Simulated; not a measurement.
# TiNi3, PBE: a self-consistent calculation at fixed positions

Program: an electronic-structure code (development build), plane waves with its own PAW datasets. The cell is a known structure type with other elements put in, at an estimated volume. It was generated, and needn't be a real material.

## Input

Lengths are in Å, energies in eV and positions fractional. Keys for the starting density, mixing and convergence are left out.

```yaml
crystal:
  lattice:
    - [3.603457, 0.0, 0.0]
    - [0.0, 3.603457, 0.0]
    - [0.0, 0.0, 3.603457]
  atoms:
    - { symbol: Ti, position: [0.0, 0.0, 0.0] }
    - { symbol: Ni, position: [0.0, 0.5, 0.5] }
    - { symbol: Ni, position: [0.5, 0.0, 0.5] }
    - { symbol: Ni, position: [0.5, 0.5, 0.0] }
kpoints:
  mp_grid: { grid: [5, 5, 5], shift: [0.0, 0.0, 0.0] }
magnetization:
  spin_polarized: false
scf:
  occupations: { method: fermi_dirac }
  lower_state_search: "off"
hamiltonian:
  pseudopotentials: { kind: paw }
  xc: pbe
basis:
  ecutwfc: 420
```

## Result

- Free energy: -20020.7197 eV per cell, -5005.1799 eV per atom (its zero depends on the PAW datasets)
- Energy extrapolated to zero smearing: -20020.7020 eV per cell
- Valence electrons: 66
- k-points at the start of the run: 10
- Spin: not polarised

Electrons near each atom are the smooth valence density's integral over a sphere (radii in Å: Ti 1.40, Ni 1.38). The spheres may overlap, only waves up to 11 Å⁻¹ are summed, and the values aren't ionic charges.

| Atom | Electrons |
|---|---|
| Ti 1 | 11.28 |
| Ni 2 | 17.94 |
| Ni 3 | 17.94 |
| Ni 4 | 17.94 |

Long-wave Fourier components of the smooth valence density, as the integral over the cell of the density times exp(-iG·r), in electrons:

| h k l | d, Å | Re | Im |
|---|---|---|---|
| 0 0 1 | 3.603 | -6.43 | 0.00 |
| 0 1 0 | 3.603 | -6.43 | 0.00 |
| 1 0 0 | 3.603 | -6.43 | 0.00 |
| 0 1 1 | 2.548 | -6.16 | 0.00 |
| 0 1 -1 | 2.548 | -6.16 | 0.00 |
| 1 0 1 | 2.548 | -6.16 | 0.00 |
| 1 0 -1 | 2.548 | -6.16 | 0.00 |
| 1 1 0 | 2.548 | -6.16 | 0.00 |
| 1 -1 0 | 2.548 | -6.16 | 0.00 |
| 1 1 1 | 2.080 | 37.3 | 0.00 |
| 1 1 -1 | 2.080 | 37.3 | 0.00 |
| 1 -1 1 | 2.080 | 37.3 | 0.00 |
| 1 -1 -1 | 2.080 | 37.3 | 0.00 |
| 0 0 2 | 1.802 | 32.6 | 0.00 |

This state isn't known to be the ground state. Spin polarisation was switched off, and a magnetic state may lie much lower.
